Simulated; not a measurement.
# Bi2Cd2I2S4, PBE: a self-consistent calculation at fixed positions

Program: an electronic-structure code (development build), plane waves with its own PAW datasets. The cell is a known structure type with other elements put in, then strained and with its atoms displaced. It was generated, and needn't be a real material.

## Input

Lengths are in Å, energies in eV and positions fractional. Keys for the starting density, mixing and convergence are left out.

```yaml
crystal:
  lattice:
    - [0.016572, 4.117762, 0.023637]
    - [6.527152, -2.031883, -0.088948]
    - [0.264911, -0.056849, -9.927194]
  atoms:
    - { symbol: Bi, position: [0.282441, 0.564783, 0.316749] }
    - { symbol: Bi, position: [0.709724, 0.424928, 0.687295] }
    - { symbol: Cd, position: [0.00043, 0.997129, 0.50239] }
    - { symbol: Cd, position: [0.997377, 0.001717, 0.000803] }
    - { symbol: I, position: [0.356234, 0.717375, 0.923309] }
    - { symbol: I, position: [0.641556, 0.285611, 0.073506] }
    - { symbol: S, position: [0.92878, 0.840727, 0.255234] }
    - { symbol: S, position: [0.084581, 0.165756, 0.739918] }
    - { symbol: S, position: [0.361963, 0.716031, 0.557526] }
    - { symbol: S, position: [0.643025, 0.286016, 0.43926] }
kpoints:
  mp_grid: { grid: [5, 3, 2], shift: [0.5, 0.0, 0.0] }
magnetization:
  spin_polarized: false
scf:
  occupations: { method: gaussian, width: 0.0217 }
  lower_state_search: "off"
hamiltonian:
  pseudopotentials: { kind: paw }
  xc: pbe
basis:
  ecutwfc: 420
```

## Result

- Free energy: -59940.5767 eV per cell, -5994.0577 eV per atom (its zero depends on the PAW datasets)
- Energy extrapolated to zero smearing: -59940.5767 eV per cell
- Valence electrons: 128
- k-points at the start of the run: 16
- Spin: not polarised

Electrons near each atom are the smooth valence density's integral over a sphere (radii in Å: Bi 1.40, Cd 1.40, I 1.40, S 1.32). The spheres may overlap, only waves up to 11 Å⁻¹ are summed, and the values aren't ionic charges.

| Atom | Electrons |
|---|---|
| Bi 1 | 12.63 |
| Bi 2 | 12.64 |
| Cd 3 | 18.59 |
| Cd 4 | 18.66 |
| I 5 | 15.13 |
| I 6 | 15.13 |
| S 7 | 5.24 |
| S 8 | 5.28 |
| S 9 | 5.26 |
| S 10 | 5.25 |

Long-wave Fourier components of the smooth valence density, as its integral over the cell times exp(-iG·r), in electrons:

| h k l | d, Å | Re | Im |
|---|---|---|---|
| 0 0 1 | 9.923 | 6.74 | 0.49 |
| 0 1 0 | 6.531 | 9.97 | -0.61 |
| 0 1 1 | 5.554 | 6.12 | -0.05 |
| 0 1 -1 | 5.361 | 3.48 | -0.62 |
| 0 0 2 | 4.961 | 32.1 | -0.09 |
| 0 1 2 | 4.026 | 14.0 | -0.72 |
| 1 0 0 | 3.937 | 13.1 | -0.21 |
| 1 -1 0 | 3.917 | 13.2 | -0.21 |
| 0 1 -2 | 3.879 | 56.0 | 1.60 |
| 1 -1 -1 | 3.672 | -11.0 | 0.23 |
| 1 0 1 | 3.660 | -10.8 | 0.07 |
| 1 0 -1 | 3.659 | -4.48 | 1.03 |
| 1 -1 1 | 3.616 | -4.99 | -0.04 |
| 0 0 3 | 3.308 | 17.7 | -0.11 |

This state isn't known to be the ground state.
